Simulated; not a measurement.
# Pb4Si4Ba2, PBE: a self-consistent calculation at fixed positions

Program: an electronic-structure code (development build), plane waves with its own PAW datasets. The cell is a known structure type with other elements put in, then strained and with its atoms displaced. It was generated, and needn't be a real material.

## Input

Lengths are in Å, energies in eV and positions fractional. Keys for the starting density, mixing and convergence are left out.

```yaml
crystal:
  lattice:
    - [4.762637, -0.015237, 0.01776]
    - [-0.015237, 5.087684, -0.183449]
    - [0.043016, -0.444313, 11.852904]
  atoms:
    - { symbol: Pb, position: [0.022361, 0.499134, 0.870449] }
    - { symbol: Pb, position: [0.523315, 0.032821, 0.11869] }
    - { symbol: Si, position: [0.009483, 0.973747, 0.999756] }
    - { symbol: Si, position: [0.481788, 0.558672, 0.989437] }
    - { symbol: Si, position: [0.988089, 0.451289, 0.624093] }
    - { symbol: Si, position: [0.456566, 0.024517, 0.36872] }
    - { symbol: Ba, position: [0.984923, 0.526698, 0.224292] }
    - { symbol: Ba, position: [0.496675, 0.016814, 0.759244] }
    - { symbol: Pb, position: [0.050563, 0.973664, 0.502426] }
    - { symbol: Pb, position: [0.548449, 0.549059, 0.499322] }
kpoints:
  mp_grid: { grid: [4, 4, 2], shift: [0.5, 0.5, 0.0] }
magnetization:
  spin_polarized: false
scf:
  occupations: { method: gaussian, width: 0.0281 }
  lower_state_search: "off"
hamiltonian:
  pseudopotentials: { kind: paw }
  xc: pbe
basis:
  ecutwfc: 420
```

## Result

- Free energy: -62066.6109 eV per cell, -6206.6611 eV per atom (its zero depends on the PAW datasets)
- Energy extrapolated to zero smearing: -62066.6091 eV per cell
- Valence electrons: 92
- k-points at the start of the run: 16
- Spin: not polarised

Electrons near each atom are the smooth valence density's integral over a sphere (radii in Å: Pb 1.40, Si 1.40, Ba 1.40). The spheres may overlap, only waves up to 11 Å⁻¹ are summed, and the values aren't ionic charges.

| Atom | Electrons |
|---|---|
| Pb 1 | 12.16 |
| Pb 2 | 12.14 |
| Si 3 | 3.08 |
| Si 4 | 3.10 |
| Si 5 | 3.12 |
| Si 6 | 3.11 |
| Ba 7 | 7.35 |
| Ba 8 | 7.35 |
| Pb 9 | 12.16 |
| Pb 10 | 12.09 |

Long-wave Fourier components of the smooth valence density, as its integral over the cell times exp(-iG·r), in electrons:

| h k l | d, Å | Re | Im |
|---|---|---|---|
| 0 0 1 | 11.829 | -3.46 | 1.03 |
| 0 0 2 | 5.915 | 15.2 | -1.30 |
| 0 1 0 | 5.077 | 0.42 | 3.41 |
| 0 1 -1 | 4.795 | -0.91 | 1.66 |
| 1 0 0 | 4.763 | 0.04 | -0.52 |
| 0 1 1 | 4.546 | -0.09 | -10.4 |
| 1 0 1 | 4.429 | 2.24 | 6.34 |
| 1 0 -1 | 4.407 | -2.17 | -5.90 |
| 0 1 -2 | 4.000 | 3.21 | 18.5 |
| 0 0 3 | 3.943 | -28.6 | -0.96 |
| 1 0 2 | 3.722 | 2.40 | 11.4 |
| 0 1 2 | 3.720 | -0.60 | -8.24 |
| 1 0 -2 | 3.697 | -4.08 | -12.4 |
| 1 -1 0 | 3.484 | -9.37 | -4.81 |

This state isn't known to be the ground state.
